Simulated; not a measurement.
# PbI2, HSE06 with spin-orbit coupling: a self-consistent calculation at fixed positions

Program: an electronic-structure code (development build), plane waves with its own PAW datasets. The cell is strained, with displaced atoms. It was generated, and needn't be a real material.

## Input

Lengths are in Å, energies in eV and positions fractional. Keys for the starting density, mixing and convergence are left out.

```yaml
crystal:
  lattice:
    - [4.434665, 0.049136, -0.046957]
    - [-2.17478, 3.791145, -0.094033]
    - [-2.275063, 1.039525, 7.386895]
  atoms:
    - { symbol: Pb, position: [0.033034, 0.048653, 0.972938] }
    - { symbol: I, position: [0.288276, 0.808771, 0.759608] }
    - { symbol: I, position: [0.799262, 0.227292, 0.262797] }
kpoints:
  mp_grid: { grid: [3, 3, 1], shift: [0, 0, 0] }
magnetization:
  noncollinear: true
  spin_orbit: true
scf:
  occupations: { method: fermi_dirac }
hamiltonian:
  pseudopotentials: { kind: paw_fr }
  xc: hse06
basis:
  ecutwfc: 420
```

## Result

The hybrid ran on the mesh above. Its free energy and density were then corrected to a 5×5×3 mesh, by adding the change that a PBE run showed between the two meshes.

- Free energy: -26952.9521 eV per cell, -8984.3174 eV per atom (its zero depends on the PAW datasets)
- Valence electrons: 48
- k-points at the start of the run: 5
- Spin: spinor wavefunctions, with every site's spin moment under 0.01 μB

Electrons near each atom are the smooth valence density's integral over a sphere (radii in Å: Pb 1.40, I 1.40). The spheres may overlap, only waves up to 11 Å⁻¹ are summed, and the values aren't ionic charges.

| Atom | Electrons |
|---|---|
| Pb 1 | 11.92 |
| I 2 | 15.16 |
| I 3 | 15.08 |

Long-wave Fourier components of the smooth valence density, as its integral over the cell times exp(-iG·r), in electrons:

| h k l | d, Å | Re | Im |
|---|---|---|---|
| 0 0 1 | 7.392 | 11.7 | 1.96 |
| 0 1 0 | 3.792 | 14.7 | -3.43 |
| 1 0 0 | 3.781 | 9.65 | -2.09 |
| 1 -1 -1 | 3.735 | 2.37 | -0.04 |
| 1 0 -1 | 3.706 | -14.9 | 1.52 |
| 0 0 2 | 3.696 | -15.0 | 6.31 |
| 1 -1 0 | 3.606 | -13.3 | 4.47 |
| 0 1 1 | 3.540 | -13.3 | 2.89 |
| 0 1 -1 | 3.229 | 27.9 | -4.60 |
| 1 -1 -2 | 3.114 | 27.6 | -2.27 |
| 1 0 1 | 3.105 | 27.3 | -7.33 |
| 1 0 -2 | 2.985 | 5.96 | -3.81 |
| 1 -1 1 | 2.902 | 12.5 | 0.59 |
| 0 1 2 | 2.810 | 2.57 | 1.36 |

This state isn't known to be the ground state.
